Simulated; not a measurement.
# P2N7Ag2, r2SCAN: a self-consistent calculation at fixed positions

Program: an electronic-structure code (development build), plane waves with its own PAW datasets. The cell is a known structure type with other elements put in, at an estimated volume. It was generated, and needn't be a real material.

## Input

Lengths are in Å, energies in eV and positions fractional. Keys for the starting density, mixing and convergence are left out.

```yaml
crystal:
  lattice:
    - [3.622651, 4.307702, 0.0]
    - [3.622651, -4.307702, 0.0]
    - [1.569058, 0.0, -4.595922]
  atoms:
    - { symbol: P, position: [0.1998, 0.1998, 0.0883] }
    - { symbol: P, position: [0.8002, 0.8002, 0.9117] }
    - { symbol: "N", position: [0.0, 0.0, 0.0] }
    - { symbol: "N", position: [0.3568, 0.0502, 0.2708] }
    - { symbol: "N", position: [0.9498, 0.6432, 0.7292] }
    - { symbol: "N", position: [0.6432, 0.9498, 0.7292] }
    - { symbol: "N", position: [0.0502, 0.3568, 0.2708] }
    - { symbol: "N", position: [0.3759, 0.3759, 0.7839] }
    - { symbol: "N", position: [0.6241, 0.6241, 0.2161] }
    - { symbol: Ag, position: [0.3122, 0.6878, 0.5] }
    - { symbol: Ag, position: [0.6878, 0.3122, 0.5] }
kpoints:
  mp_grid: { grid: [4, 4, 4], shift: [0.0, 0.0, 0.0] }
magnetization:
  spin_polarized: false
scf:
  occupations: { method: fermi_dirac, width: 0.0917 }
  lower_state_search: "off"
hamiltonian:
  pseudopotentials: { kind: paw }
  xc: r2scan
basis:
  ecutwfc: 500
```

## Result

- Free energy: -19407.8278 eV per cell, -1764.3480 eV per atom (its zero depends on the PAW datasets)
- Energy extrapolated to zero smearing: -19407.7333 eV per cell
- Valence electrons: 83
- k-points at the start of the run: 24
- Spin: not polarised

Electrons near each atom are the smooth valence density's integral over a sphere (radii in Å: P 1.39, N 1.02, Ag 1.40). The spheres may overlap, only waves up to 11 Å⁻¹ are summed, and the values aren't ionic charges.

| Atom | Electrons |
|---|---|
| P 1 | 8.04 |
| P 2 | 8.04 |
| N 3 | 5.14 |
| N 4 | 4.89 |
| N 5 | 4.89 |
| N 6 | 4.89 |
| N 7 | 4.89 |
| N 8 | 4.95 |
| N 9 | 4.95 |
| Ag 10 | 18.22 |
| Ag 11 | 18.22 |

Long-wave Fourier components of the smooth valence density, as its integral over the cell times exp(-iG·r), in electrons:

| h k l | d, Å | Re | Im |
|---|---|---|---|
| 0 1 0 | 5.365 | -9.30 | 0.00 |
| 1 0 0 | 5.365 | -9.30 | 0.00 |
| 0 0 1 | 4.596 | -22.2 | 0.00 |
| 1 -1 0 | 4.308 | -9.36 | 0.00 |
| 1 0 1 | 4.030 | 9.28 | 0.00 |
| 0 1 1 | 4.030 | 9.28 | 0.00 |
| 1 1 0 | 3.428 | 15.3 | 0.00 |
| 1 1 1 | 3.308 | -40.0 | 0.00 |
| 1 -1 1 | 3.143 | 26.9 | 0.00 |
| 1 -1 -1 | 3.143 | 26.9 | 0.00 |
| 0 1 -1 | 3.122 | 17.3 | 0.00 |
| 1 0 -1 | 3.122 | 17.3 | 0.00 |
| 0 2 0 | 2.683 | -11.6 | 0.00 |
| 2 0 0 | 2.683 | -11.6 | 0.00 |

This state isn't known to be the ground state.
